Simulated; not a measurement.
# Cd6Ge6, a composed functional: a self-consistent calculation at fixed positions

Program: an electronic-structure code (development build), plane waves with its own PAW datasets. The cell is a known structure type with other elements put in, then strained and with its atoms displaced. It was generated, and needn't be a real material.

## Input

Lengths are in Å, energies in eV and positions fractional. Keys for the starting density, mixing and convergence are left out.

```yaml
crystal:
  lattice:
    - [3.921471, 0.003817, -0.007494]
    - [-1.95743, 3.361091, 0.017313]
    - [-0.036784, 0.076883, 19.1991]
  atoms:
    - { symbol: Cd, position: [0.427954, 0.768459, 0.369527] }
    - { symbol: Ge, position: [0.123013, 0.029032, 0.339723] }
    - { symbol: Cd, position: [0.998458, 0.972311, 0.459926] }
    - { symbol: Ge, position: [0.308922, 0.658436, 0.167209] }
    - { symbol: Ge, position: [0.977427, 0.011006, 0.669842] }
    - { symbol: Cd, position: [0.690488, 0.31999, 0.702776] }
    - { symbol: Ge, position: [0.753108, 0.391122, 0.843075] }
    - { symbol: Cd, position: [0.037995, 0.014, 0.801643] }
    - { symbol: Ge, position: [0.973124, 0.094292, 0.003095] }
    - { symbol: Ge, position: [0.391823, 0.733508, 0.501874] }
    - { symbol: Cd, position: [0.324719, 0.622607, 0.05374] }
    - { symbol: Cd, position: [0.934819, 0.927785, 0.135485] }
kpoints:
  mp_grid: { grid: [5, 5, 1], shift: [0.0, 0.0, 0.5] }
magnetization:
  spin_polarized: false
scf:
  occupations: { method: gaussian, width: 0.027 }
  lower_state_search: "off"
hamiltonian:
  pseudopotentials: { kind: paw }
  xc: { exchange: { pbe: 0.79, b88: 0.21 }, correlation: lda }
basis:
  ecutwfc: 420
```

## Result

- Free energy: -75852.0588 eV per cell, -6321.0049 eV per atom (its zero depends on the PAW datasets)
- Energy extrapolated to zero smearing: -75852.0580 eV per cell
- Valence electrons: 204
- k-points at the start of the run: 13
- Spin: not polarised

Electrons near each atom are the smooth valence density's integral over a sphere (radii in Å: Cd 1.40, Ge 1.40). The spheres may overlap, only waves up to 11 Å⁻¹ are summed, and the values aren't ionic charges.

| Atom | Electrons |
|---|---|
| Cd 1 | 19.64 |
| Ge 2 | 13.87 |
| Cd 3 | 19.47 |
| Ge 4 | 13.73 |
| Ge 5 | 13.46 |
| Cd 6 | 19.40 |
| Ge 7 | 13.22 |
| Cd 8 | 19.31 |
| Ge 9 | 13.43 |
| Ge 10 | 13.32 |
| Cd 11 | 19.69 |
| Cd 12 | 19.49 |

Long-wave Fourier components of the smooth valence density, as its integral over the cell times exp(-iG·r), in electrons:

| h k l | d, Å | Re | Im |
|---|---|---|---|
| 0 0 1 | 19.198 | 0.01 | -3.30 |
| 0 0 2 | 9.599 | -1.40 | -1.03 |
| 0 0 3 | 6.399 | -5.43 | -70.7 |
| 0 0 4 | 4.800 | -12.4 | 1.16 |
| 0 0 5 | 3.840 | -6.36 | -3.21 |
| 1 0 0 | 3.391 | 33.3 | -13.1 |
| 1 -1 0 | 3.385 | 28.8 | 23.0 |
| 0 1 0 | 3.363 | 41.0 | 23.0 |
| 1 0 1 | 3.339 | -27.3 | 15.1 |
| 1 0 -1 | 3.338 | 49.1 | -9.10 |
| 1 -1 -1 | 3.338 | -30.0 | 11.5 |
| 1 -1 1 | 3.329 | 32.8 | 7.08 |
| 0 1 1 | 3.317 | 26.7 | -13.8 |
| 0 1 -1 | 3.308 | -61.8 | -4.16 |

This state isn't known to be the ground state.
